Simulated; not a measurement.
# Ru4Se8, PBE: a self-consistent calculation at fixed positions

Program: an electronic-structure code (development build), plane waves with its own PAW datasets. The cell matches entry 1539207 of the Crystallography Open Database, at 0.999 times its volume per atom.

## Input

Lengths are in Å, energies in eV and positions fractional. Keys for the starting density, mixing and convergence are left out.

```yaml
crystal:
  lattice:
    - [5.91863442, 0.0, 0.0]
    - [0.0, 5.91863442, 0.0]
    - [0.0, 0.0, 5.91863442]
  atoms:
    - { symbol: Ru, position: [0.0, 0.0, 0.0] }
    - { symbol: Ru, position: [0.5, 0.0, 0.5] }
    - { symbol: Ru, position: [0.5, 0.5, 0.0] }
    - { symbol: Ru, position: [0.0, 0.5, 0.5] }
    - { symbol: Se, position: [0.38, 0.38, 0.38] }
    - { symbol: Se, position: [0.12, 0.62, 0.88] }
    - { symbol: Se, position: [0.88, 0.12, 0.62] }
    - { symbol: Se, position: [0.62, 0.88, 0.12] }
    - { symbol: Se, position: [0.62, 0.62, 0.62] }
    - { symbol: Se, position: [0.88, 0.38, 0.12] }
    - { symbol: Se, position: [0.12, 0.88, 0.38] }
    - { symbol: Se, position: [0.38, 0.12, 0.88] }
kpoints:
  mp_grid: { grid: [3, 3, 3], shift: [0.5, 0.5, 0.5] }
magnetization:
  spin_polarized: false
scf:
  occupations: { method: fermi_dirac }
hamiltonian:
  pseudopotentials: { kind: paw }
  xc: pbe
basis:
  ecutwfc: 420
```

## Result

- Free energy: -67272.2261 eV per cell, -5606.0188 eV per atom (its zero depends on the PAW datasets)
- Energy extrapolated to zero smearing: -67272.2232 eV per cell
- Valence electrons: 192
- k-points at the start of the run: 4
- Spin: not polarised

Electrons near each atom are the smooth valence density's integral over a sphere (radii in Å: Ru 1.40, Se 1.40). The spheres may overlap, only waves up to 11 Å⁻¹ are summed, and the values aren't ionic charges.

| Atom | Electrons |
|---|---|
| Ru 1 | 15.48 |
| Ru 2 | 15.48 |
| Ru 3 | 15.48 |
| Ru 4 | 15.48 |
| Se 5 | 15.25 |
| Se 6 | 15.25 |
| Se 7 | 15.25 |
| Se 8 | 15.25 |
| Se 9 | 15.25 |
| Se 10 | 15.25 |
| Se 11 | 15.25 |
| Se 12 | 15.25 |

Long-wave Fourier components of the smooth valence density, as its integral over the cell times exp(-iG·r), in electrons:

| h k l | d, Å | Re | Im |
|---|---|---|---|
| 1 1 1 | 3.417 | 6.93 | 0.00 |
| 1 1 -1 | 3.417 | 6.93 | 0.00 |
| 1 -1 1 | 3.417 | 6.93 | 0.00 |
| 1 -1 -1 | 3.417 | 6.93 | 0.00 |
| 0 0 2 | 2.959 | 43.7 | 0.00 |
| 0 2 0 | 2.959 | 43.7 | 0.00 |
| 2 0 0 | 2.959 | 43.7 | 0.00 |
| 0 2 1 | 2.647 | 54.2 | 0.00 |
| 0 2 -1 | 2.647 | -54.2 | 0.00 |
| 1 0 2 | 2.647 | 54.2 | 0.00 |
| 1 0 -2 | 2.647 | -54.2 | 0.00 |
| 2 1 0 | 2.647 | 54.2 | 0.00 |
| 2 -1 0 | 2.647 | -54.2 | 0.00 |
| 1 1 2 | 2.416 | -36.9 | 0.00 |

This state isn't known to be the ground state.
